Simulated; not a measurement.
# Se4Cs2CdGd4, PBE: a self-consistent calculation at fixed positions

Program: an electronic-structure code (development build), plane waves with its own PAW datasets. The system is an isolated atom, molecule or cluster in a periodic box.

## Input

Lengths are in Å, energies in eV and positions fractional. Keys for the starting density, mixing and convergence are left out.

```yaml
crystal:
  lattice:
    - [16.835763, 0.0, 0.0]
    - [0.0, 17.419298, 0.0]
    - [0.0, 0.0, 17.514217]
  atoms:
    - { symbol: Se, position: [0.522876498, 0.474509917, 0.326629775] }
    - { symbol: Cs, position: [0.421333103, 0.322682675, 0.553690477] }
    - { symbol: Cd, position: [0.496102357, 0.523599155, 0.463282118] }
    - { symbol: Se, position: [0.338094446, 0.508265525, 0.483578563] }
    - { symbol: Se, position: [0.58863752, 0.472343509, 0.559636234] }
    - { symbol: Gd, position: [0.666133001, 0.420772912, 0.415251731] }
    - { symbol: Gd, position: [0.351919964, 0.464093403, 0.320933897] }
    - { symbol: Se, position: [0.516604694, 0.677317325, 0.459634745] }
    - { symbol: Cs, position: [0.419634828, 0.529714772, 0.679066103] }
    - { symbol: Gd, position: [0.658024765, 0.621821008, 0.544782697] }
    - { symbol: Gd, position: [0.333866999, 0.670279285, 0.451715842] }
kpoints:
  mp_grid: { grid: [1, 1, 1], shift: [0.0, 0.0, 0.0] }
magnetization:
  spin_polarized: false
scf:
  occupations: { method: fermi_dirac }
  lower_state_search: "off"
hamiltonian:
  pseudopotentials: { kind: paw }
  xc: pbe
basis:
  ecutwfc: 420
```

## Result

- Free energy: -78776.8069 eV per cell, -7161.5279 eV per atom (its zero depends on the PAW datasets)
- Energy extrapolated to zero smearing: -78774.8148 eV per cell
- Valence electrons: 174
- k-points at the start of the run: 1
- Spin: not polarised

Electrons near each atom are the smooth valence density's integral over a sphere (radii in Å: Se 1.40, Cs 1.40, Cd 1.40, Gd 1.40). The spheres may overlap, only waves up to 11 Å⁻¹ are summed, and the values aren't ionic charges.

| Atom | Electrons |
|---|---|
| Se 1 | 15.02 |
| Cs 2 | 6.67 |
| Cd 3 | 18.89 |
| Se 4 | 15.03 |
| Se 5 | 15.11 |
| Gd 6 | 15.80 |
| Gd 7 | 15.81 |
| Se 8 | 14.96 |
| Cs 9 | 6.67 |
| Gd 10 | 15.82 |
| Gd 11 | 15.80 |

Long-wave Fourier components of the smooth valence density, as its integral over the cell times exp(-iG·r), in electrons:

| h k l | d, Å | Re | Im |
|---|---|---|---|
| 0 0 1 | 17.514 | -141 | -33.3 |
| 0 1 0 | 17.419 | -140 | 22.1 |
| 1 0 0 | 16.836 | -126 | -9.01 |
| 0 1 1 | 12.351 | 107 | 4.82 |
| 0 1 -1 | 12.351 | 112 | -53.8 |
| 1 0 1 | 12.137 | 90.2 | 25.4 |
| 1 0 -1 | 12.137 | 111 | -20.9 |
| 1 1 0 | 12.106 | 107 | -9.85 |
| 1 -1 0 | 12.106 | 96.0 | 20.6 |
| 1 1 1 | 9.958 | -75.8 | -10.0 |
| 1 1 -1 | 9.958 | -93.0 | 45.5 |
| 1 -1 1 | 9.958 | -64.6 | -29.4 |
| 1 -1 -1 | 9.958 | -82.3 | -2.71 |
| 0 0 2 | 8.757 | 74.2 | 38.4 |

This state isn't known to be the ground state.
